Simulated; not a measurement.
# Au4Ba2P8, a composed functional: a self-consistent calculation at fixed positions

Program: an electronic-structure code (development build), plane waves with its own PAW datasets. The cell is a slab in vacuum. It was generated, and needn't be a real material.

## Input

Lengths are in Å, energies in eV and positions fractional. Keys for the starting density, mixing and convergence are left out.

```yaml
crystal:
  lattice:
    - [5.407192, 0.0, 0.0]
    - [-2.012144, -11.066658, 0.0]
    - [0.0, 0.0, 13.211981]
  atoms:
    - { symbol: Au, position: [0.593709, 0.598278, 0.061337] }
    - { symbol: Au, position: [0.348724, 0.987548, 0.18594] }
    - { symbol: Au, position: [0.721027, 0.517688, 0.282697] }
    - { symbol: Au, position: [0.918985, 0.111933, 0.155674] }
    - { symbol: Ba, position: [0.486212, 0.297135, 0.126693] }
    - { symbol: Ba, position: [0.825781, 0.809196, 0.224205] }
    - { symbol: P, position: [0.97522, 0.60123, 0.001026] }
    - { symbol: P, position: [0.222305, 0.610789, 0.127435] }
    - { symbol: P, position: [0.403108, 0.905108, 0.024723] }
    - { symbol: P, position: [0.383699, 0.005057, 0.369695] }
    - { symbol: P, position: [0.36505, 0.503589, 0.349037] }
    - { symbol: P, position: [0.074669, 0.461898, 0.224551] }
    - { symbol: P, position: [0.917734, 0.190368, 0.332181] }
    - { symbol: P, position: [0.293149, 0.179943, 0.374576] }
kpoints:
  mp_grid: { grid: [4, 2, 1], shift: [0.0, 0.5, 0.0] }
magnetization:
  spin_polarized: false
scf:
  occupations: { method: fermi_dirac }
  lower_state_search: "off"
hamiltonian:
  pseudopotentials: { kind: paw }
  xc: { exchange: r2scan, correlation: pbe }
basis:
  ecutwfc: 500
```

## Result

- Free energy: -70644.5956 eV per cell, -5046.0425 eV per atom (its zero depends on the PAW datasets)
- Energy extrapolated to zero smearing: -70644.4149 eV per cell
- Valence electrons: 136
- k-points at the start of the run: 4
- Spin: not polarised

Electrons near each atom are the smooth valence density's integral over a sphere (radii in Å: Au 1.40, Ba 1.40, P 1.39). The spheres may overlap, only waves up to 11 Å⁻¹ are summed, and the values aren't ionic charges.

| Atom | Electrons |
|---|---|
| Au 1 | 18.19 |
| Au 2 | 17.95 |
| Au 3 | 18.28 |
| Au 4 | 17.79 |
| Ba 5 | 7.30 |
| Ba 6 | 7.31 |
| P 7 | 4.75 |
| P 8 | 5.10 |
| P 9 | 4.10 |
| P 10 | 4.50 |
| P 11 | 4.85 |
| P 12 | 4.96 |
| P 13 | 4.38 |
| P 14 | 4.65 |

Long-wave Fourier components of the smooth valence density, as its integral over the cell times exp(-iG·r), in electrons:

| h k l | d, Å | Re | Im |
|---|---|---|---|
| 0 0 1 | 13.212 | 40.6 | -96.7 |
| 0 1 0 | 11.067 | -4.50 | 0.79 |
| 0 1 1 | 8.484 | -7.56 | 8.67 |
| 0 1 -1 | 8.484 | 3.78 | 13.3 |
| 0 0 2 | 6.606 | -28.7 | -34.5 |
| 0 1 2 | 5.672 | -7.62 | -4.08 |
| 0 1 -2 | 5.672 | -10.9 | 22.7 |
| 0 2 0 | 5.533 | 38.6 | -32.0 |
| 1 0 0 | 5.320 | -13.6 | 11.2 |
| 1 -1 0 | 5.169 | 15.1 | -15.2 |
| 0 2 1 | 5.104 | -11.1 | -47.6 |
| 0 2 -1 | 5.104 | 24.2 | 13.9 |
| 1 0 1 | 4.935 | 1.83 | 10.6 |
| 1 0 -1 | 4.935 | -16.5 | 0.17 |

This state isn't known to be the ground state.
